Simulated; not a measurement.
# P2Li6, r2SCAN: a self-consistent calculation at fixed positions

Program: an electronic-structure code (development build), plane waves with its own PAW datasets. The cell matches entry 1010290 of the Crystallography Open Database, at 1.038 times its volume per atom.

## Input

Lengths are in Å, energies in eV and positions fractional. Keys for the starting density, mixing and convergence are left out.

```yaml
crystal:
  lattice:
    - [4.31662653, 0.0, 0.0]
    - [-2.15831326, 3.73830588, 0.0]
    - [0.0, 0.0, 7.67254044]
  atoms:
    - { symbol: P, position: [0.3333, 0.6667, 0.25] }
    - { symbol: P, position: [0.6666, 0.3333, 0.75] }
    - { symbol: Li, position: [0.0, 0.0, 0.25] }
    - { symbol: Li, position: [0.0, 0.0, 0.75] }
    - { symbol: Li, position: [0.3333, 0.6667, 0.583] }
    - { symbol: Li, position: [0.6666, 0.3333, 0.083] }
    - { symbol: Li, position: [0.3333, 0.6667, 0.917] }
    - { symbol: Li, position: [0.6667, 0.3334, 0.417] }
kpoints:
  mp_grid: { grid: [5, 5, 3], shift: [0.0, 0.0, 0.5] }
magnetization:
  spin_polarized: false
scf:
  occupations: { method: fermi_dirac }
  lower_state_search: "off"
hamiltonian:
  pseudopotentials: { kind: paw }
  xc: r2scan
basis:
  ecutwfc: 500
```

## Result

- Free energy: -2755.4684 eV per cell, -344.4336 eV per atom (its zero depends on the PAW datasets)
- Energy extrapolated to zero smearing: -2755.4684 eV per cell
- Valence electrons: 28
- k-points at the start of the run: 38
- Spin: not polarised

Electrons near each atom are the smooth valence density's integral over a sphere (radii in Å: P 1.39, Li 1.40). The spheres may overlap, only waves up to 11 Å⁻¹ are summed, and the values aren't ionic charges.

| Atom | Electrons |
|---|---|
| P 1 | 4.50 |
| P 2 | 4.50 |
| Li 3 | 2.85 |
| Li 4 | 2.85 |
| Li 5 | 2.69 |
| Li 6 | 2.69 |
| Li 7 | 2.69 |
| Li 8 | 2.69 |

Long-wave Fourier components of the smooth valence density, as its integral over the cell times exp(-iG·r), in electrons:

| h k l | d, Å | Re | Im |
|---|---|---|---|
| 0 0 2 | 3.836 | -5.86 | 0.00 |
| 1 0 0 | 3.738 | -2.83 | 0.00 |
| 1 -1 0 | 3.738 | -2.83 | 0.00 |
| 0 1 0 | 3.738 | -2.83 | 0.00 |
| 1 0 1 | 3.361 | -0.66 | 0.00 |
| 1 0 -1 | 3.361 | 0.66 | 0.00 |
| 1 -1 1 | 3.361 | 0.66 | 0.00 |
| 1 -1 -1 | 3.361 | -0.66 | 0.00 |
| 0 1 1 | 3.361 | 0.67 | 0.00 |
| 0 1 -1 | 3.361 | -0.66 | 0.00 |
| 1 0 2 | 2.677 | -3.99 | 0.00 |
| 1 0 -2 | 2.677 | -3.99 | 0.00 |
| 1 -1 2 | 2.677 | -3.99 | 0.00 |
| 1 -1 -2 | 2.677 | -3.99 | 0.00 |

This state isn't known to be the ground state.
